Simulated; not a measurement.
# Mg4Sn4Sr4, a composed functional: a self-consistent calculation at fixed positions

Program: an electronic-structure code (development build), plane waves with its own PAW datasets. The cell is strained, with displaced atoms. It was generated, and needn't be a real material.

## Input

Lengths are in Å, energies in eV and positions fractional. Keys for the starting density, mixing and convergence are left out.

```yaml
crystal:
  lattice:
    - [8.705952, 0.09246, -0.215329]
    - [0.055612, 4.865719, -0.027012]
    - [-0.230334, -0.04804, 8.607896]
  atoms:
    - { symbol: Mg, position: [0.673372, 0.250091, 0.070016] }
    - { symbol: Mg, position: [0.856538, 0.782633, 0.583491] }
    - { symbol: Mg, position: [0.15522, 0.27976, 0.44282] }
    - { symbol: Mg, position: [0.336962, 0.793436, 0.945765] }
    - { symbol: Sn, position: [0.256198, 0.259583, 0.121469] }
    - { symbol: Sn, position: [0.181379, 0.72659, 0.608713] }
    - { symbol: Sn, position: [0.77344, 0.232587, 0.407763] }
    - { symbol: Sn, position: [0.732192, 0.754088, 0.891097] }
    - { symbol: Sr, position: [0.503458, 0.252889, 0.697853] }
    - { symbol: Sr, position: [0.987665, 0.757094, 0.176146] }
    - { symbol: Sr, position: [0.985245, 0.229993, 0.796922] }
    - { symbol: Sr, position: [0.487015, 0.741001, 0.342453] }
kpoints:
  mp_grid: { grid: [2, 4, 2], shift: [0.5, 0.0, 0.5] }
magnetization:
  spin_polarized: false
scf:
  occupations: { method: fermi_dirac, width: 0.1385 }
  lower_state_search: "off"
hamiltonian:
  pseudopotentials: { kind: paw }
  xc: { exchange: { rpbe: 0.5, rpw86: 0.5 }, correlation: lyp }
basis:
  ecutwfc: 420
```

## Result

- Free energy: -46188.9329 eV per cell, -3849.0777 eV per atom (its zero depends on the PAW datasets)
- Energy extrapolated to zero smearing: -46188.8652 eV per cell
- Valence electrons: 136
- k-points at the start of the run: 8
- Spin: not polarised

Electrons near each atom are the smooth valence density's integral over a sphere (radii in Å: Mg 1.40, Sn 1.40, Sr 1.40). The spheres may overlap, only waves up to 11 Å⁻¹ are summed, and the values aren't ionic charges.

| Atom | Electrons |
|---|---|
| Mg 1 | 8.86 |
| Mg 2 | 9.01 |
| Mg 3 | 8.98 |
| Mg 4 | 8.84 |
| Sn 5 | 12.36 |
| Sn 6 | 12.44 |
| Sn 7 | 12.38 |
| Sn 8 | 12.41 |
| Sr 9 | 8.02 |
| Sr 10 | 8.04 |
| Sr 11 | 8.07 |
| Sr 12 | 8.01 |

Long-wave Fourier components of the smooth valence density, as the integral over the cell of the density times exp(-iG·r), in electrons:

| h k l | d, Å | Re | Im |
|---|---|---|---|
| 1 0 0 | 8.695 | 7.29 | 1.84 |
| 0 0 1 | 8.599 | -2.23 | 2.38 |
| 1 0 -1 | 6.277 | -8.25 | -1.88 |
| 1 0 1 | 5.963 | -15.3 | 3.19 |
| 0 1 0 | 4.865 | 2.30 | -0.36 |
| 2 0 0 | 4.348 | -26.0 | -2.67 |
| 0 0 2 | 4.300 | 13.8 | -3.30 |
| 1 1 0 | 4.285 | 0.79 | 6.59 |
| 0 1 -1 | 4.253 | 18.7 | -0.36 |
| 0 1 1 | 4.215 | -13.4 | 3.22 |
| 1 -1 0 | 4.207 | -0.52 | 1.96 |
| 2 0 -1 | 3.963 | -3.44 | -0.21 |
| 1 0 -2 | 3.935 | 18.2 | 8.42 |
| 1 1 -1 | 3.889 | -4.86 | -6.21 |

This state isn't known to be the ground state.
